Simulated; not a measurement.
# Hg4O8Rb8, PBE: a self-consistent calculation at fixed positions

Program: an electronic-structure code (development build), plane waves with its own PAW datasets. The cell is strained, with displaced atoms. It was generated, and needn't be a real material.

## Input

Lengths are in Å, energies in eV and positions fractional. Keys for the starting density, mixing and convergence are left out.

```yaml
crystal:
  lattice:
    - [2.05826, 2.036238, 6.955735]
    - [8.050605, -0.00609, 0.054801]
    - [4.019212, 8.027377, 0.062462]
  atoms:
    - { symbol: Hg, position: [0.034412, 0.004275, 0.988414] }
    - { symbol: Hg, position: [0.011207, 0.482482, 0.002193] }
    - { symbol: Hg, position: [0.026369, 0.215671, 0.491382] }
    - { symbol: Hg, position: [0.022398, 0.736429, 0.513117] }
    - { symbol: O, position: [0.272442, 0.475348, 0.919307] }
    - { symbol: O, position: [0.293918, 0.982201, 0.91221] }
    - { symbol: O, position: [0.260961, 0.208419, 0.421455] }
    - { symbol: O, position: [0.299662, 0.716102, 0.419866] }
    - { symbol: O, position: [0.713657, 0.295016, 0.571729] }
    - { symbol: O, position: [0.713777, 0.775961, 0.595765] }
    - { symbol: O, position: [0.736215, 0.046715, 0.049838] }
    - { symbol: O, position: [0.732586, 0.533431, 0.046979] }
    - { symbol: Rb, position: [0.654705, 0.430802, 0.80256] }
    - { symbol: Rb, position: [0.703404, 0.895632, 0.839341] }
    - { symbol: Rb, position: [0.67964, 0.184506, 0.324538] }
    - { symbol: Rb, position: [0.673684, 0.644001, 0.345402] }
    - { symbol: Rb, position: [0.331787, 0.324179, 0.697514] }
    - { symbol: Rb, position: [0.353234, 0.81828, 0.679693] }
    - { symbol: Rb, position: [0.347092, 0.116263, 0.136768] }
    - { symbol: Rb, position: [0.321195, 0.602561, 0.145828] }
kpoints:
  mp_grid: { grid: [3, 3, 3], shift: [0.0, 0.5, 0.0] }
magnetization:
  spin_polarized: false
scf:
  occupations: { method: fermi_dirac }
  lower_state_search: "off"
hamiltonian:
  pseudopotentials: { kind: paw }
  xc: pbe
basis:
  ecutwfc: 420
```

## Result

- Free energy: -85927.9437 eV per cell, -4296.3972 eV per atom (its zero depends on the PAW datasets)
- Energy extrapolated to zero smearing: -85927.9437 eV per cell
- Valence electrons: 200
- k-points at the start of the run: 14
- Spin: not polarised

Electrons near each atom are the smooth valence density's integral over a sphere (radii in Å: Hg 1.40, O 0.95, Rb 1.40). The spheres may overlap, only waves up to 11 Å⁻¹ are summed, and the values aren't ionic charges.

| Atom | Electrons |
|---|---|
| Hg 1 | 19.09 |
| Hg 2 | 19.19 |
| Hg 3 | 19.53 |
| Hg 4 | 18.79 |
| O 5 | 5.76 |
| O 6 | 5.75 |
| O 7 | 5.96 |
| O 8 | 5.60 |
| O 9 | 5.55 |
| O 10 | 5.54 |
| O 11 | 5.54 |
| O 12 | 5.62 |
| Rb 13 | 7.56 |
| Rb 14 | 7.53 |
| Rb 15 | 7.50 |
| Rb 16 | 7.52 |
| Rb 17 | 7.55 |
| Rb 18 | 7.54 |
| Rb 19 | 7.53 |
| Rb 20 | 7.50 |

Long-wave Fourier components of the smooth valence density, as the integral over the cell of the density times exp(-iG·r), in electrons:

| h k l | d, Å | Re | Im |
|---|---|---|---|
| 0 0 1 | 7.695 | 3.65 | 7.27 |
| 0 1 0 | 7.134 | -1.21 | -2.59 |
| 1 0 0 | 6.933 | 33.7 | -8.66 |
| 0 1 1 | 6.667 | -5.44 | -2.30 |
| 1 0 1 | 6.088 | -0.21 | -3.94 |
| 1 1 1 | 6.079 | -7.13 | -0.11 |
| 1 1 0 | 5.351 | 1.88 | -6.40 |
| 1 -1 0 | 4.663 | 5.04 | -1.12 |
| 1 0 -1 | 4.545 | 0.94 | -0.71 |
| 0 1 -1 | 4.447 | 4.42 | -3.79 |
| 1 1 2 | 4.345 | 5.72 | -3.76 |
| 0 1 2 | 4.113 | 7.51 | 1.82 |
| 1 -1 -1 | 4.098 | -3.97 | -3.41 |
| 1 -1 1 | 3.887 | -0.14 | 6.22 |

This state isn't known to be the ground state.
